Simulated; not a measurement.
# IrBa, LDA: a self-consistent calculation at fixed positions

Program: an electronic-structure code (development build), plane waves with its own PAW datasets. The cell is a known structure type with other elements put in, at an estimated volume. It was generated, and needn't be a real material.

## Input

Lengths are in Å, energies in eV and positions fractional. Keys for the starting density, mixing and convergence are left out.

```yaml
crystal:
  lattice:
    - [0.0, 2.95487105, 2.95487105]
    - [2.95487105, 0.0, 2.95487105]
    - [2.95487105, 2.95487105, 0.0]
  atoms:
    - { symbol: Ir, position: [0.0, 0.0, 0.0] }
    - { symbol: Ba, position: [0.5, 0.5, 0.5] }
kpoints:
  mp_grid: { grid: [5, 5, 5], shift: [0.0, 0.0, 0.0] }
magnetization:
  spin_polarized: false
scf:
  occupations: { method: tetrahedron }
  lower_state_search: "off"
hamiltonian:
  pseudopotentials: { kind: paw }
  xc: lda
basis:
  ecutwfc: 420
```

## Result

- Free energy: -17441.3970 eV per cell, -8720.6985 eV per atom (its zero depends on the PAW datasets)
- Valence electrons: 27
- k-points at the start of the run: 10
- Spin: not polarised

Electrons near each atom are the smooth valence density's integral over a sphere (radii in Å: Ir 1.40, Ba 1.40). The spheres may overlap, only waves up to 11 Å⁻¹ are summed, and the values aren't ionic charges.

| Atom | Electrons |
|---|---|
| Ir 1 | 15.94 |
| Ba 2 | 7.58 |

Long-wave Fourier components of the smooth valence density, as its integral over the cell times exp(-iG·r), in electrons:

| h k l | d, Å | Re | Im |
|---|---|---|---|
| 0 1 0 | 3.412 | 6.99 | 0.00 |
| 1 0 0 | 3.412 | 6.99 | 0.00 |
| 0 0 1 | 3.412 | 6.99 | 0.00 |
| 1 1 1 | 3.412 | 6.99 | 0.00 |
| 0 1 1 | 2.955 | 13.2 | 0.00 |
| 1 0 1 | 2.955 | 13.2 | 0.00 |
| 1 1 0 | 2.955 | 13.2 | 0.00 |
| 0 1 -1 | 2.089 | 7.35 | 0.00 |
| 1 0 -1 | 2.089 | 7.35 | 0.00 |
| 1 1 2 | 2.089 | 7.35 | 0.00 |
| 1 2 1 | 2.089 | 7.35 | 0.00 |
| 1 -1 0 | 2.089 | 7.35 | 0.00 |
| 2 1 1 | 2.089 | 7.35 | 0.00 |
| 0 2 1 | 1.782 | 4.13 | 0.00 |

This state isn't known to be the ground state.
